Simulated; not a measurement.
# Se4V2Cr, LDA +U with spin-orbit coupling: a self-consistent calculation at fixed positions

Program: an electronic-structure code (development build), plane waves with its own PAW datasets. The cell is a known structure type with other elements put in, at an estimated volume. It was generated, and needn't be a real material. It carries a charge of +1 e.

## Input

Lengths are in Å, energies in eV and positions fractional. Keys for the starting density, mixing and convergence are left out.

```yaml
crystal:
  lattice:
    - [0.0, 5.61761, 0.0]
    - [5.61761, 0.0, 0.0]
    - [2.808805, 2.808805, -5.219774]
  atoms:
    - { symbol: Se, position: [0.405, 0.405, 0.73] }
    - { symbol: Se, position: [0.595, 0.135, 0.27] }
    - { symbol: Se, position: [0.865, 0.865, 0.73] }
    - { symbol: Se, position: [0.135, 0.595, 0.27] }
    - { symbol: V, position: [0.75, 0.25, 0.5], spin: 2, spin_axis: [0.33055, 0.71651, -0.61428] }
    - { symbol: V, position: [0.5, 0.5, 0.0], spin: 2, spin_axis: [-0.47237, 0.07918, 0.87783] }
    - { symbol: Cr, position: [0.0, 0.0, 0.0], spin: 3, spin_axis: [0.33055, 0.71651, -0.61428] }
kpoints:
  mp_grid: { grid: [4, 4, 4], shift: [0.0, 0.0, 0.5] }
magnetization:
  noncollinear: true
  spin_orbit: true
scf:
  occupations: { method: methfessel_paxton, width: 0.2042 }
hamiltonian:
  pseudopotentials: { kind: paw_fr }
  xc: lda
  hubbard:
    projectors: all-electron-ortho-atomic
    sites: [{ species: Cr, l: d, u_eff: 6.22 }]
total_charge: 1
basis:
  ecutwfc: 420
```

## Result

- Free energy: -30585.1896 eV per cell, -4369.3128 eV per atom (its zero depends on the PAW datasets)
- Energy extrapolated to zero smearing: -30585.1898 eV per cell
- Valence electrons: 103
- k-points at the start of the run: 64
- Spin: spinor wavefunctions
- Total spin moment of the cell: about (2.1, 5.4, -3.9) μB

Electrons near each atom are the smooth valence density's integral over a sphere (radii in Å: Se 1.40, V 1.40, Cr 1.40). The spheres may overlap, only waves up to 11 Å⁻¹ are summed, and the values aren't ionic charges. The spin moments are the program's own, under a smooth weight round each atom that overlaps its neighbours', so an atom can show some of a neighbour's spin and they needn't add up to the total.

| Atom | Electrons | Spin moment (x, y, z), μB |
|---|---|---|
| Se 1 | 15.13 | -0.01, -0.03, 0.02 |
| Se 2 | 15.13 | -0.01, -0.03, 0.02 |
| Se 3 | 15.13 | -0.01, -0.03, 0.02 |
| Se 4 | 15.13 | -0.01, -0.03, 0.02 |
| V 5 | 12.36 | 0.36, 0.94, -0.68 |
| V 6 | 12.40 | 0.33, 0.89, -0.64 |
| Cr 7 | 13.02 | 1.13, 2.88, -2.10 |

Eigenvalues of the Hubbard occupation matrices (spin and orbital together):

- Cr 7 3d: 0.01 0.02 0.04 0.04 0.04 0.90 0.93 0.93 0.98 0.98

Long-wave Fourier components of the smooth valence density, as the integral over the cell of the density times exp(-iG·r), in electrons:

| h k l | d, Å | Re | Im |
|---|---|---|---|
| 0 0 1 | 5.220 | 5.03 | 0.00 |
| 0 1 0 | 4.947 | -3.44 | -10.7 |
| 0 1 1 | 4.947 | -3.44 | 10.7 |
| 1 0 0 | 4.947 | -3.44 | 10.7 |
| 1 0 1 | 4.947 | -3.44 | -10.7 |
| 1 1 1 | 3.972 | 11.6 | 0.00 |
| 1 -1 0 | 3.972 | 11.6 | 0.00 |
| 1 1 0 | 3.161 | 26.8 | 43.9 |
| 1 1 2 | 3.161 | 26.8 | -43.9 |
| 1 -1 1 | 3.161 | 26.8 | 43.9 |
| 1 -1 -1 | 3.161 | 26.8 | -43.9 |
| 0 1 2 | 2.958 | 5.64 | -8.16 |
| 0 1 -1 | 2.958 | 5.64 | 8.16 |
| 1 0 2 | 2.958 | 5.64 | 8.16 |

This state isn't known to be the ground state.
